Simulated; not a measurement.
# Ca6Au2S4, PBE: a self-consistent calculation at fixed positions

Program: an electronic-structure code (development build), plane waves with its own PAW datasets. The cell is a known structure type with other elements put in, then strained and with its atoms displaced. It was generated, and needn't be a real material.

## Input

Lengths are in Å, energies in eV and positions fractional. Keys for the starting density, mixing and convergence are left out.

```yaml
crystal:
  lattice:
    - [0.032882, 0.073242, 7.22373]
    - [6.708789, 0.446132, 0.030199]
    - [3.774388, 6.606822, -3.530961]
  atoms:
    - { symbol: Ca, position: [0.443047, 0.79679, 0.452049] }
    - { symbol: Ca, position: [0.061004, 0.266823, 0.531799] }
    - { symbol: Ca, position: [0.534153, 0.21799, 0.553158] }
    - { symbol: Ca, position: [0.977434, 0.777039, 0.388015] }
    - { symbol: Ca, position: [0.254762, 0.552545, 0.959431] }
    - { symbol: Ca, position: [0.7038, 0.535042, 0.97904] }
    - { symbol: Au, position: [0.009763, 0.074296, 0.99898] }
    - { symbol: Au, position: [0.502555, 0.010331, 0.024718] }
    - { symbol: S, position: [0.158409, 0.170381, 0.333296] }
    - { symbol: S, position: [0.841927, 0.894003, 0.674702] }
    - { symbol: S, position: [0.381704, 0.400124, 0.729713] }
    - { symbol: S, position: [0.600274, 0.578135, 0.262644] }
kpoints:
  mp_grid: { grid: [3, 3, 3], shift: [0.0, 0.5, 0.0] }
magnetization:
  spin_polarized: false
scf:
  occupations: { method: fermi_dirac }
  lower_state_search: "off"
hamiltonian:
  pseudopotentials: { kind: paw }
  xc: pbe
basis:
  ecutwfc: 420
```

## Result

- Free energy: -40819.7593 eV per cell, -3401.6466 eV per atom (its zero depends on the PAW datasets)
- Energy extrapolated to zero smearing: -40819.6437 eV per cell
- Valence electrons: 122
- k-points at the start of the run: 14
- Spin: not polarised

Electrons near each atom are the smooth valence density's integral over a sphere (radii in Å: Ca 1.40, Au 1.40, S 1.32). The spheres may overlap, only waves up to 11 Å⁻¹ are summed, and the values aren't ionic charges.

| Atom | Electrons |
|---|---|
| Ca 1 | 8.51 |
| Ca 2 | 8.66 |
| Ca 3 | 8.60 |
| Ca 4 | 8.46 |
| Ca 5 | 8.38 |
| Ca 6 | 8.39 |
| Au 7 | 17.73 |
| Au 8 | 17.87 |
| S 9 | 5.45 |
| S 10 | 5.32 |
| S 11 | 5.51 |
| S 12 | 5.41 |

Long-wave Fourier components of the smooth valence density, as its integral over the cell times exp(-iG·r), in electrons:

| h k l | d, Å | Re | Im |
|---|---|---|---|
| 0 0 1 | 6.376 | 13.6 | -2.71 |
| 1 0 0 | 6.338 | -4.83 | -4.70 |
| 0 1 1 | 6.259 | 19.5 | -6.27 |
| 1 0 -1 | 6.233 | -2.74 | 4.15 |
| 0 1 0 | 5.606 | 18.4 | -6.24 |
| 1 1 0 | 4.915 | -1.27 | -5.32 |
| 1 -1 -1 | 4.880 | 4.23 | 2.55 |
| 1 1 1 | 4.122 | -8.27 | -3.78 |
| 1 -1 -2 | 4.044 | -14.9 | 3.72 |
| 0 1 2 | 3.823 | 5.22 | -16.2 |
| 1 -1 0 | 3.726 | 11.4 | 6.05 |
| 1 1 -1 | 3.697 | 15.8 | -8.19 |
| 1 0 1 | 3.695 | -2.08 | 1.20 |
| 1 0 -2 | 3.633 | -7.37 | -11.7 |

This state isn't known to be the ground state.
